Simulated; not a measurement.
# Sr3RhTa2O9, PBE: a self-consistent calculation at fixed positions

Program: an electronic-structure code (development build), plane waves with its own PAW datasets. The cell is disordered. It was generated, and needn't be a real material.

## Input

Lengths are in Å, energies in eV and positions fractional. Keys for the starting density, mixing and convergence are left out.

```yaml
crystal:
  lattice:
    - [5.766325, -0.569925, 0.133192]
    - [0.973086, 6.078131, 0.166538]
    - [-1.965195, -0.593378, 5.480049]
  atoms:
    - { symbol: Sr, position: [0.401673, 0.417781, 0.237944] }
    - { symbol: Sr, position: [0.810878, 0.207394, 0.894768] }
    - { symbol: Sr, position: [0.226154, 0.307691, 0.669958] }
    - { symbol: Rh, position: [0.506289, 0.835697, 0.811735] }
    - { symbol: Ta, position: [0.970885, 0.728633, 0.812034] }
    - { symbol: Ta, position: [0.179762, 0.863581, 0.367603] }
    - { symbol: O, position: [0.922268, 0.394227, 0.302532] }
    - { symbol: O, position: [0.631541, 0.769834, 0.2534] }
    - { symbol: O, position: [0.650842, 0.50379, 0.650257] }
    - { symbol: O, position: [0.887351, 0.652407, 0.403751] }
    - { symbol: O, position: [0.553522, 0.021016, 0.427193] }
    - { symbol: O, position: [0.725535, 0.548382, 0.114282] }
    - { symbol: O, position: [0.218699, 0.021224, 0.916941] }
    - { symbol: O, position: [0.351877, 0.763588, 0.071026] }
    - { symbol: O, position: [0.830692, 0.918094, 0.470993] }
kpoints:
  mp_grid: { grid: [3, 3, 3], shift: [0.0, 0.5, 0.5] }
magnetization:
  spin_polarized: false
scf:
  occupations: { method: fermi_dirac }
  lower_state_search: "off"
hamiltonian:
  pseudopotentials: { kind: paw }
  xc: pbe
basis:
  ecutwfc: 420
```

## Result

- Free energy: -41982.3276 eV per cell, -2798.8218 eV per atom (its zero depends on the PAW datasets)
- Energy extrapolated to zero smearing: -41982.1741 eV per cell
- Valence electrons: 127
- k-points at the start of the run: 14
- Spin: not polarised

Electrons near each atom are the smooth valence density's integral over a sphere (radii in Å: Sr 1.40, Rh 1.40, Ta 1.40, O 0.95). The spheres may overlap, only waves up to 11 Å⁻¹ are summed, and the values aren't ionic charges.

| Atom | Electrons |
|---|---|
| Sr 1 | 8.24 |
| Sr 2 | 8.28 |
| Sr 3 | 8.28 |
| Rh 4 | 16.27 |
| Ta 5 | 11.08 |
| Ta 6 | 11.06 |
| O 7 | 5.60 |
| O 8 | 5.62 |
| O 9 | 5.59 |
| O 10 | 5.71 |
| O 11 | 5.55 |
| O 12 | 5.62 |
| O 13 | 5.62 |
| O 14 | 5.70 |
| O 15 | 5.68 |

Long-wave Fourier components of the smooth valence density, as its integral over the cell times exp(-iG·r), in electrons:

| h k l | d, Å | Re | Im |
|---|---|---|---|
| 0 1 0 | 6.106 | 4.29 | 27.7 |
| 0 0 1 | 5.540 | -0.67 | 3.48 |
| 1 0 0 | 5.523 | -5.81 | 5.00 |
| 1 0 -1 | 4.668 | -6.47 | -1.37 |
| 0 1 -1 | 4.360 | -0.81 | -7.09 |
| 1 1 0 | 4.144 | -7.88 | -15.5 |
| 1 -1 0 | 4.049 | -2.07 | -4.95 |
| 1 1 -1 | 3.937 | 6.42 | -8.02 |
| 0 1 1 | 3.886 | -0.69 | 10.1 |
| 1 -1 -1 | 3.516 | -0.80 | 5.40 |
| 1 0 1 | 3.433 | -4.93 | -4.92 |
| 1 -1 1 | 3.068 | -10.2 | 3.96 |
| 0 2 0 | 3.053 | -7.26 | 19.6 |
| 1 1 1 | 2.923 | 9.44 | -17.7 |

This state isn't known to be the ground state.
